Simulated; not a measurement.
# ScRhTe6, a composed functional: a self-consistent calculation at fixed positions

Program: an electronic-structure code (development build), plane waves with its own PAW datasets. The cell is a known structure type with other elements put in, at an estimated volume. It was generated, and needn't be a real material.

## Input

Lengths are in Å, energies in eV and positions fractional. Keys for the starting density, mixing and convergence are left out.

```yaml
crystal:
  lattice:
    - [3.448117, 5.972308, 0.0]
    - [-3.448117, 5.972308, 0.0]
    - [0.0, -3.981539, 6.208585]
  atoms:
    - { symbol: Sc, position: [0.5, 0.5, 0.5] }
    - { symbol: Rh, position: [0.0, 0.0, 0.0] }
    - { symbol: Te, position: [0.2352, 0.8902, 0.7615] }
    - { symbol: Te, position: [0.6361, 0.2352, 0.7615] }
    - { symbol: Te, position: [0.8902, 0.6361, 0.7615] }
    - { symbol: Te, position: [0.7648, 0.1098, 0.2385] }
    - { symbol: Te, position: [0.3639, 0.7648, 0.2385] }
    - { symbol: Te, position: [0.1098, 0.3639, 0.2385] }
kpoints:
  mp_grid: { grid: [2, 2, 2], shift: [0, 0, 0] }
magnetization:
  spin_polarized: false
scf:
  occupations: { method: fermi_dirac }
hamiltonian:
  pseudopotentials: { kind: paw }
  xc:
    exchange: pbe
    correlation: pbe
    exx: [{ coeff: 0.331, omega: 0.509 }, { coeff: 0.035 }]
basis:
  ecutwfc: 420
```

## Result

The hybrid ran on the mesh above. Its free energy and density were then corrected to a 3×3×3 mesh, by adding the change that a PBE run showed between the two meshes.

- Free energy: -50455.2825 eV per cell, -6306.9103 eV per atom (its zero depends on the PAW datasets)
- Valence electrons: 124
- k-points at the start of the run: 4
- Spin: not polarised

Electrons near each atom are the smooth valence density's integral over a sphere (radii in Å: Sc 1.40, Rh 1.40, Te 1.40). The spheres may overlap, only waves up to 11 Å⁻¹ are summed, and the values aren't ionic charges.

| Atom | Electrons |
|---|---|
| Sc 1 | 9.61 |
| Rh 2 | 16.72 |
| Te 3 | 14.04 |
| Te 4 | 14.04 |
| Te 5 | 14.04 |
| Te 6 | 14.04 |
| Te 7 | 14.04 |
| Te 8 | 14.04 |

Long-wave Fourier components of the smooth valence density, as its integral over the cell times exp(-iG·r), in electrons:

| h k l | d, Å | Re | Im |
|---|---|---|---|
| 0 0 1 | 6.209 | 11.8 | 0.00 |
| 0 1 0 | 5.687 | 11.3 | 0.00 |
| 1 0 0 | 5.687 | 11.3 | 0.00 |
| 1 1 -1 | 5.687 | 11.3 | 0.00 |
| 0 1 -1 | 5.027 | 33.2 | 0.00 |
| 1 0 -1 | 5.027 | 33.2 | 0.00 |
| 1 1 0 | 5.027 | 33.2 | 0.00 |
| 1 1 -2 | 3.672 | 11.4 | 0.00 |
| 0 1 1 | 3.672 | 11.4 | 0.00 |
| 1 0 1 | 3.672 | 11.4 | 0.00 |
| 1 -1 0 | 3.448 | -10.3 | 0.00 |
| 1 2 -1 | 3.448 | -10.3 | 0.00 |
| 2 1 -1 | 3.448 | -10.3 | 0.00 |
| 0 1 -2 | 3.161 | 1.80 | 0.00 |

This state isn't known to be the ground state.
